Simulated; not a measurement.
# Cl10Lu2, r2SCAN with spin-orbit coupling: a self-consistent calculation at fixed positions

Program: an electronic-structure code (development build), plane waves with its own PAW datasets. The cell is a known structure type with other elements put in, at an estimated volume. It was generated, and needn't be a real material.

## Input

Lengths are in Å, energies in eV and positions fractional. Keys for the starting density, mixing and convergence are left out.

```yaml
crystal:
  lattice:
    - [3.741656, 6.480737, 0.0]
    - [-3.741656, 6.480737, 0.0]
    - [0.0, 0.0, 8.002847]
  atoms:
    - { symbol: Cl, position: [0.3333, 0.3334, 0.542] }
    - { symbol: Cl, position: [0.6666, 0.6667, 0.042] }
    - { symbol: Cl, position: [0.3333, 0.3334, 0.958] }
    - { symbol: Cl, position: [0.6667, 0.6667, 0.458] }
    - { symbol: Lu, position: [0.3333, 0.3334, 0.25] }
    - { symbol: Lu, position: [0.6666, 0.6667, 0.75] }
    - { symbol: Cl, position: [0.157, 0.157, 0.25] }
    - { symbol: Cl, position: [0.843, 0.314, 0.75] }
    - { symbol: Cl, position: [0.686, 0.157, 0.25] }
    - { symbol: Cl, position: [0.843, 0.843, 0.75] }
    - { symbol: Cl, position: [0.157, 0.686, 0.25] }
    - { symbol: Cl, position: [0.314, 0.843, 0.75] }
kpoints:
  mp_grid: { grid: [3, 3, 3], shift: [0.0, 0.0, 0.5] }
magnetization:
  noncollinear: true
  spin_orbit: true
scf:
  occupations: { method: fermi_dirac }
hamiltonian:
  pseudopotentials: { kind: paw_fr }
  xc: r2scan
basis:
  ecutwfc: 500
```

## Result

- Free energy: -40282.2590 eV per cell, -3356.8549 eV per atom (its zero depends on the PAW datasets)
- Energy extrapolated to zero smearing: -40281.8608 eV per cell
- Valence electrons: 120
- k-points at the start of the run: 14
- Spin: spinor wavefunctions, with every site's spin moment under 0.01 μB

Electrons near each atom are the smooth valence density's integral over a sphere (radii in Å: Cl 1.28, Lu 1.40). The spheres may overlap, only waves up to 11 Å⁻¹ are summed, and the values aren't ionic charges.

| Atom | Electrons |
|---|---|
| Cl 1 | 6.16 |
| Cl 2 | 6.15 |
| Cl 3 | 6.15 |
| Cl 4 | 6.16 |
| Lu 5 | 23.55 |
| Lu 6 | 23.55 |
| Cl 7 | 6.21 |
| Cl 8 | 6.21 |
| Cl 9 | 6.21 |
| Cl 10 | 6.21 |
| Cl 11 | 6.21 |
| Cl 12 | 6.21 |

Long-wave Fourier components of the smooth valence density, as its integral over the cell times exp(-iG·r), in electrons:

| h k l | d, Å | Re | Im |
|---|---|---|---|
| 0 1 0 | 6.481 | -25.9 | 0.01 |
| 1 0 0 | 6.481 | -25.9 | -0.01 |
| 1 1 0 | 6.481 | -25.9 | 0.00 |
| 0 1 1 | 5.036 | -40.1 | 0.01 |
| 0 1 -1 | 5.036 | 40.1 | -0.01 |
| 1 0 1 | 5.036 | -40.1 | -0.01 |
| 1 0 -1 | 5.036 | 40.1 | 0.01 |
| 1 1 1 | 5.036 | 40.1 | 0.00 |
| 1 1 -1 | 5.036 | -40.1 | 0.00 |
| 0 0 2 | 4.001 | -51.3 | 0.00 |
| 1 -1 0 | 3.742 | 47.4 | 0.03 |
| 1 2 0 | 3.742 | 47.4 | -0.02 |
| 2 1 0 | 3.742 | 47.4 | 0.01 |
| 0 1 2 | 3.405 | 5.60 | 0.00 |

A later search on this cell and these settings reached a state 17 meV per atom lower, so the state above isn't the ground state.
